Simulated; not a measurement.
# O4Al2Rb2, PBE: a self-consistent calculation at fixed positions

Program: an electronic-structure code (development build), plane waves with its own PAW datasets. The cell matches entry 1541490 of the Crystallography Open Database, at 0.986 times its volume per atom.

## Input

Lengths are in Å, energies in eV and positions fractional. Keys for the starting density, mixing and convergence are left out.

```yaml
crystal:
  lattice:
    - [0.0, 3.937018, 3.937018]
    - [3.937018, 0.0, 3.937018]
    - [3.937018, 3.937018, 0.0]
  atoms:
    - { symbol: O, position: [0.125, 0.125, 0.125] }
    - { symbol: O, position: [0.625, 0.125, 0.125] }
    - { symbol: O, position: [0.125, 0.125, 0.625] }
    - { symbol: O, position: [0.125, 0.625, 0.125] }
    - { symbol: Al, position: [0.0, 0.0, 0.0] }
    - { symbol: Al, position: [0.25, 0.25, 0.25] }
    - { symbol: Rb, position: [0.5, 0.5, 0.5] }
    - { symbol: Rb, position: [0.75, 0.75, 0.75] }
kpoints:
  mp_grid: { grid: [4, 4, 4], shift: [0.0, 0.0, 0.0] }
magnetization:
  spin_polarized: false
scf:
  occupations: { method: cold, width: 0.1684 }
  lower_state_search: "off"
hamiltonian:
  pseudopotentials: { kind: paw }
  xc: pbe
basis:
  ecutwfc: 420
```

## Result

- Free energy: -9889.1829 eV per cell, -1236.1479 eV per atom (its zero depends on the PAW datasets)
- Energy extrapolated to zero smearing: -9889.1829 eV per cell
- Valence electrons: 48
- k-points at the start of the run: 8
- Spin: not polarised

Electrons near each atom are the smooth valence density's integral over a sphere (radii in Å: O 0.95, Al 1.40, Rb 1.40). The spheres may overlap, only waves up to 11 Å⁻¹ are summed, and the values aren't ionic charges.

| Atom | Electrons |
|---|---|
| O 1 | 5.87 |
| O 2 | 5.87 |
| O 3 | 5.87 |
| O 4 | 5.87 |
| Al 5 | 5.24 |
| Al 6 | 5.24 |
| Rb 7 | 7.48 |
| Rb 8 | 7.48 |

Long-wave Fourier components of the smooth valence density, as its integral over the cell times exp(-iG·r), in electrons:

| h k l | d, Å | Re | Im |
|---|---|---|---|
| 0 0 1 | 4.546 | 3.03 | -3.03 |
| 0 1 0 | 4.546 | 3.03 | -3.03 |
| 1 0 0 | 4.546 | 3.03 | -3.03 |
| 1 1 1 | 4.546 | 3.03 | 3.03 |
| 0 1 -1 | 2.784 | 8.08 | 0.00 |
| 1 0 -1 | 2.784 | 8.08 | 0.00 |
| 1 1 2 | 2.784 | 8.08 | 0.00 |
| 1 2 1 | 2.784 | 8.08 | 0.00 |
| 1 -1 0 | 2.784 | 8.08 | 0.00 |
| 2 1 1 | 2.784 | 8.08 | 0.00 |
| 0 1 2 | 2.374 | -8.14 | -8.14 |
| 0 2 1 | 2.374 | -8.14 | -8.14 |
| 1 0 2 | 2.374 | -8.14 | -8.14 |
| 1 1 -1 | 2.374 | -8.14 | 8.14 |

This state isn't known to be the ground state.
